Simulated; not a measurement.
# Ta4Sn8, r2SCAN: a self-consistent calculation at fixed positions

Program: an electronic-structure code (development build), plane waves with its own PAW datasets. The cell matches entry 1527604 of the Crystallography Open Database, at 1.002 times its volume per atom.

## Input

Lengths are in Å, energies in eV and positions fractional. Keys for the starting density, mixing and convergence are left out.

```yaml
crystal:
  lattice:
    - [0.0, 5.631556, 0.0]
    - [0.0, -2.815778, 9.594559]
    - [4.903597, 2.815778, 0.0]
  atoms:
    - { symbol: Ta, position: [0.126, 0.252, 0.0] }
    - { symbol: Ta, position: [0.874, 0.748, 0.0] }
    - { symbol: Ta, position: [0.124, 0.248, 0.5] }
    - { symbol: Ta, position: [0.376, 0.752, 0.5] }
    - { symbol: Sn, position: [0.833, 0.0, 0.334] }
    - { symbol: Sn, position: [0.167, 0.0, 0.666] }
    - { symbol: Sn, position: [0.417, 0.5, 0.166] }
    - { symbol: Sn, position: [0.083, 0.5, 0.834] }
    - { symbol: Sn, position: [0.417, 0.834, 0.0] }
    - { symbol: Sn, position: [0.583, 0.166, 0.0] }
    - { symbol: Sn, position: [0.833, 0.666, 0.5] }
    - { symbol: Sn, position: [0.667, 0.334, 0.5] }
kpoints:
  mp_grid: { grid: [4, 2, 4], shift: [0.0, 0.0, 0.0] }
magnetization:
  spin_polarized: false
scf:
  occupations: { method: fermi_dirac }
  lower_state_search: "off"
hamiltonian:
  pseudopotentials: { kind: paw }
  xc: r2scan
basis:
  ecutwfc: 500
```

## Result

- Free energy: -88086.2884 eV per cell, -7340.5240 eV per atom (its zero depends on the PAW datasets)
- Energy extrapolated to zero smearing: -88086.1771 eV per cell
- Valence electrons: 164
- k-points at the start of the run: 14
- Spin: not polarised

Electrons near each atom are the smooth valence density's integral over a sphere (radii in Å: Ta 1.40, Sn 1.40). The spheres may overlap, only waves up to 11 Å⁻¹ are summed, and the values aren't ionic charges.

| Atom | Electrons |
|---|---|
| Ta 1 | 11.27 |
| Ta 2 | 11.27 |
| Ta 3 | 11.27 |
| Ta 4 | 11.27 |
| Sn 5 | 12.34 |
| Sn 6 | 12.34 |
| Sn 7 | 12.34 |
| Sn 8 | 12.34 |
| Sn 9 | 12.33 |
| Sn 10 | 12.33 |
| Sn 11 | 12.33 |
| Sn 12 | 12.33 |

Long-wave Fourier components of the smooth valence density, as its integral over the cell times exp(-iG·r), in electrons:

| h k l | d, Å | Re | Im |
|---|---|---|---|
| 0 2 0 | 4.797 | -16.8 | 0.00 |
| 1 0 0 | 4.733 | 5.56 | -5.56 |
| 1 0 1 | 4.733 | 5.56 | 5.56 |
| 1 -1 0 | 4.733 | 5.56 | 5.56 |
| 1 -1 1 | 4.733 | 5.56 | -5.56 |
| 0 1 1 | 4.366 | -0.45 | 0.00 |
| 0 1 -1 | 4.366 | -0.45 | 0.00 |
| 1 1 0 | 3.882 | -2.57 | -2.57 |
| 1 1 1 | 3.882 | -2.57 | 2.57 |
| 1 -2 0 | 3.882 | -2.58 | 2.58 |
| 1 -2 1 | 3.882 | -2.58 | -2.58 |
| 1 2 0 | 3.018 | 13.3 | -13.3 |
| 1 2 1 | 3.018 | 13.3 | 13.3 |
| 1 -3 0 | 3.018 | 13.3 | 13.3 |

This state isn't known to be the ground state.
